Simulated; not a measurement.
# Cs2Cd2F6, r2SCAN: a self-consistent calculation at fixed positions

Program: an electronic-structure code (development build), plane waves with its own PAW datasets. The cell is a known structure type with other elements put in, at an estimated volume. It was generated, and needn't be a real material.

## Input

Lengths are in Å, energies in eV and positions fractional. Keys for the starting density, mixing and convergence are left out.

```yaml
crystal:
  lattice:
    - [3.36803, 1.944531, 5.284181]
    - [-3.36803, 1.944531, 5.284181]
    - [0.0, -3.889073, 5.284181]
  atoms:
    - { symbol: Cs, position: [0.2428, 0.2428, 0.2428] }
    - { symbol: Cs, position: [0.7428, 0.7428, 0.7428] }
    - { symbol: Cd, position: [0.9924, 0.9924, 0.9924] }
    - { symbol: Cd, position: [0.4924, 0.4924, 0.4924] }
    - { symbol: F, position: [0.7819, 0.6854, 0.2827] }
    - { symbol: F, position: [0.2827, 0.7819, 0.6854] }
    - { symbol: F, position: [0.6854, 0.2827, 0.7819] }
    - { symbol: F, position: [0.7827, 0.1854, 0.2819] }
    - { symbol: F, position: [0.1854, 0.2819, 0.7827] }
    - { symbol: F, position: [0.2819, 0.7827, 0.1854] }
kpoints:
  mp_grid: { grid: [4, 4, 4], shift: [0.5, 0.5, 0.5] }
magnetization:
  spin_polarized: false
scf:
  occupations: { method: fermi_dirac, width: 0.0112 }
  lower_state_search: "off"
hamiltonian:
  pseudopotentials: { kind: paw }
  xc: r2scan
basis:
  ecutwfc: 500
```

## Result

- Free energy: -32775.3692 eV per cell, -3277.5369 eV per atom (its zero depends on the PAW datasets)
- Energy extrapolated to zero smearing: -32775.3692 eV per cell
- Valence electrons: 100
- k-points at the start of the run: 10
- Spin: not polarised

Electrons near each atom are the smooth valence density's integral over a sphere (radii in Å: Cs 1.40, Cd 1.40, F 0.96). The spheres may overlap, only waves up to 11 Å⁻¹ are summed, and the values aren't ionic charges.

| Atom | Electrons |
|---|---|
| Cs 1 | 6.68 |
| Cs 2 | 6.68 |
| Cd 3 | 18.37 |
| Cd 4 | 18.37 |
| F 5 | 6.68 |
| F 6 | 6.68 |
| F 7 | 6.68 |
| F 8 | 6.68 |
| F 9 | 6.68 |
| F 10 | 6.68 |

Long-wave Fourier components of the smooth valence density, as the integral over the cell of the density times exp(-iG·r), in electrons:

| h k l | d, Å | Re | Im |
|---|---|---|---|
| 1 1 0 | 4.698 | 33.7 | -3.08 |
| 0 1 1 | 4.698 | 33.7 | -3.08 |
| 1 0 1 | 4.698 | 33.7 | -3.08 |
| 0 1 -1 | 3.368 | 24.3 | 0.00 |
| 1 0 -1 | 3.368 | 24.3 | 0.00 |
| 1 -1 0 | 3.368 | 24.3 | 0.00 |
| 1 1 2 | 3.278 | 24.0 | 1.98 |
| 1 2 1 | 3.278 | 24.0 | 1.98 |
| 2 1 1 | 3.278 | 24.0 | 1.98 |
| 0 1 2 | 2.840 | 12.2 | 0.01 |
| 0 2 1 | 2.840 | -12.2 | -0.01 |
| 1 0 2 | 2.840 | -12.2 | -0.01 |
| 2 0 1 | 2.840 | 12.2 | 0.01 |
| 1 2 0 | 2.840 | 12.2 | 0.01 |

This state isn't known to be the ground state.
